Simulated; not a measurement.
# CoZn3F12K4, PBE +U: a self-consistent calculation at fixed positions

Program: an electronic-structure code (development build), plane waves with its own PAW datasets. The cell is a crystal's, with a point defect. It was generated, and needn't be a real material.

## Input

Lengths are in Å, energies in eV and positions fractional. Keys for the starting density, mixing and convergence are left out.

```yaml
crystal:
  lattice:
    - [4.06329088, 4.06329088, 0.0]
    - [-4.06329088, 4.06329088, 0.0]
    - [0.0, 0.0, 8.12658176]
  atoms:
    - { symbol: Co, position: [0.0, 0.0, 0.0] }
    - { symbol: Zn, position: [0.0, 0.0, 0.5] }
    - { symbol: Zn, position: [0.5, 0.5, 0.0] }
    - { symbol: Zn, position: [0.5, 0.5, 0.5] }
    - { symbol: F, position: [0.256817328, 0.743182672, 0.0] }
    - { symbol: F, position: [0.25, 0.75, 0.5] }
    - { symbol: F, position: [0.743182672, 0.256817328, 0.0] }
    - { symbol: F, position: [0.75, 0.25, 0.5] }
    - { symbol: F, position: [0.256817328, 0.256817328, 0.0] }
    - { symbol: F, position: [0.25, 0.25, 0.5] }
    - { symbol: F, position: [0.743182672, 0.743182672, 0.0] }
    - { symbol: F, position: [0.75, 0.75, 0.5] }
    - { symbol: F, position: [0.0, 0.0, 0.256817328] }
    - { symbol: F, position: [0.0, 0.0, 0.743182672] }
    - { symbol: F, position: [0.5, 0.5, 0.25] }
    - { symbol: F, position: [0.5, 0.5, 0.75] }
    - { symbol: K, position: [0.5, 0.0, 0.25] }
    - { symbol: K, position: [0.5, 0.0, 0.75] }
    - { symbol: K, position: [0.0, 0.5, 0.25] }
    - { symbol: K, position: [0.0, 0.5, 0.75] }
kpoints:
  mp_grid: { grid: [3, 3, 3], shift: [0.5, 0.5, 0.5] }
magnetization:
  spin_polarized: true
  initial_magnetization: 5.0
scf:
  occupations: { method: fermi_dirac }
hamiltonian:
  pseudopotentials: { kind: paw }
  xc: pbe
  hubbard:
    projectors: all-electron-ortho-atomic
    sites: [{ species: Co, l: d, u_eff: 6.54 }]
basis:
  ecutwfc: 420
total_charge: 2
```

## Result

- Free energy: -30956.8477 eV per cell, -1547.8424 eV per atom (its zero depends on the PAW datasets)
- Energy extrapolated to zero smearing: -30956.7550 eV per cell
- Valence electrons: 171
- k-points at the start of the run: 14 (the crystal's symmetry wasn't imposed)
- Spin: collinear
- Total spin moment of the cell: about 1.6 μB

Electrons near each atom are the smooth valence density's integral over a sphere (radii in Å: Co 1.39, Zn 1.40, F 0.96, K 1.40). The spheres may overlap, only waves up to 11 Å⁻¹ are summed, and the values aren't ionic charges. The spin moments are the program's own, from other spheres that don't overlap.

| Atom | Electrons | Spin moment, μB |
|---|---|---|
| Co 1 | 16.02 | 2.57 |
| Zn 2 | 11.54 | -0.11 |
| Zn 3 | 11.66 | -0.16 |
| Zn 4 | 11.42 | -0.09 |
| F 5 | 6.68 | -0.08 |
| F 6 | 6.67 | -0.07 |
| F 7 | 6.68 | -0.08 |
| F 8 | 6.67 | -0.07 |
| F 9 | 6.68 | -0.08 |
| F 10 | 6.67 | -0.07 |
| F 11 | 6.68 | -0.08 |
| F 12 | 6.67 | -0.07 |
| F 13 | 6.68 | -0.07 |
| F 14 | 6.68 | -0.07 |
| F 15 | 6.67 | -0.07 |
| F 16 | 6.67 | -0.07 |
| K 17 | 7.84 | 0.00 |
| K 18 | 7.84 | 0.00 |
| K 19 | 7.84 | 0.00 |
| K 20 | 7.84 | 0.00 |

Eigenvalues of the Hubbard occupation matrices (spin up; spin down):

- Co 1 3d: 0.95 0.95 1.00 1.00 1.00; 0.03 0.07 0.07 0.99 1.00

Long-wave Fourier components of the smooth valence density, as its integral over the cell times exp(-iG·r), in electrons:

| h k l | d, Å | Re | Im |
|---|---|---|---|
| 0 0 1 | 8.127 | 4.24 | 0.00 |
| 0 1 0 | 5.746 | 3.54 | 0.00 |
| 1 0 0 | 5.746 | 3.53 | 0.00 |
| 0 1 1 | 4.692 | 2.89 | 0.00 |
| 0 1 -1 | 4.692 | 2.91 | 0.00 |
| 1 0 1 | 4.692 | 2.89 | 0.00 |
| 1 0 -1 | 4.692 | 2.89 | 0.00 |
| 0 0 2 | 4.063 | 41.4 | 0.00 |
| 1 1 0 | 4.063 | 41.5 | 0.00 |
| 1 -1 0 | 4.063 | 41.5 | 0.00 |
| 1 1 1 | 3.634 | 3.81 | 0.00 |
| 1 1 -1 | 3.634 | 3.83 | 0.00 |
| 1 -1 1 | 3.634 | 3.83 | 0.00 |
| 1 -1 -1 | 3.634 | 3.81 | 0.00 |

This state isn't known to be the ground state.
